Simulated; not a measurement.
# C4NSH7, a composed functional: a self-consistent calculation at fixed positions

Program: an electronic-structure code (development build), plane waves with its own PAW datasets. The system is an isolated atom, molecule or cluster in a periodic box.

## Input

Lengths are in Å, energies in eV and positions fractional. Keys for the starting density, mixing and convergence are left out.

```yaml
crystal:
  lattice:
    - [16.084263, 0.0, 0.0]
    - [0.0, 14.200971, 0.0]
    - [0.0, 0.0, 15.623967]
  atoms:
    - { symbol: C, position: [0.440583226, 0.551698985, 0.50642705] }
    - { symbol: C, position: [0.524830066, 0.555823913, 0.498793009] }
    - { symbol: "N", position: [0.559253241, 0.555103783, 0.399105969] }
    - { symbol: C, position: [0.58661338, 0.559801847, 0.557996801] }
    - { symbol: S, position: [0.646713137, 0.568218699, 0.636304998] }
    - { symbol: C, position: [0.412017856, 0.459922632, 0.546502656] }
    - { symbol: H, position: [0.400722321, 0.564984551, 0.463459752] }
    - { symbol: H, position: [0.419147684, 0.59986125, 0.554826335] }
    - { symbol: H, position: [0.509944283, 0.523430377, 0.363695002] }
    - { symbol: H, position: [0.603754808, 0.502557558, 0.394681256] }
    - { symbol: H, position: [0.415406311, 0.40013875, 0.492163458] }
    - { symbol: H, position: [0.353286863, 0.452436403, 0.574188867] }
    - { symbol: H, position: [0.457366005, 0.43652517, 0.589540762] }
kpoints:
  mp_grid: { grid: [1, 1, 1], shift: [0.0, 0.0, 0.0] }
magnetization:
  spin_polarized: false
scf:
  occupations: { method: gaussian, width: 0.0127 }
  lower_state_search: "off"
hamiltonian:
  pseudopotentials: { kind: paw }
  xc: { exchange: b88, correlation: lda }
basis:
  ecutwfc: 420
```

## Result

- Free energy: -2455.4407 eV per cell, -188.8801 eV per atom (its zero depends on the PAW datasets)
- Energy extrapolated to zero smearing: -2455.4407 eV per cell
- Valence electrons: 34
- k-points at the start of the run: 1
- Spin: not polarised

Electrons near each atom are the smooth valence density's integral over a sphere (radii in Å: C 1.06, N 1.02, S 1.32, H 0.66). The spheres may overlap, only waves up to 11 Å⁻¹ are summed, and the values aren't ionic charges.

| Atom | Electrons |
|---|---|
| C 1 | 5.11 |
| C 2 | 4.64 |
| N 3 | 5.18 |
| C 4 | 4.35 |
| S 5 | 5.68 |
| C 6 | 4.64 |
| H 7 | 1.09 |
| H 8 | 0.91 |
| H 9 | 0.89 |
| H 10 | 0.94 |
| H 11 | 0.78 |
| H 12 | 0.95 |
| H 13 | 0.95 |

Long-wave Fourier components of the smooth valence density, as its integral over the cell times exp(-iG·r), in electrons:

| h k l | d, Å | Re | Im |
|---|---|---|---|
| 1 0 0 | 16.084 | -28.1 | 3.76 |
| 0 0 1 | 15.624 | -29.0 | 3.84 |
| 0 1 0 | 14.201 | -30.8 | 7.07 |
| 1 0 1 | 11.207 | 22.9 | -3.45 |
| 1 0 -1 | 11.207 | 25.9 | 0.09 |
| 1 1 0 | 10.646 | 21.9 | -9.05 |
| 1 -1 0 | 10.646 | 29.2 | 2.49 |
| 0 1 1 | 10.509 | 25.7 | -8.95 |
| 0 1 -1 | 10.509 | 27.0 | -2.45 |
| 1 1 1 | 8.797 | -18.2 | 6.26 |
| 1 1 -1 | 8.797 | -20.7 | 6.23 |
| 1 -1 1 | 8.797 | -23.7 | -0.48 |
| 1 -1 -1 | 8.797 | -26.1 | -6.21 |
| 2 0 0 | 8.042 | 14.6 | -4.18 |

This state isn't known to be the ground state.
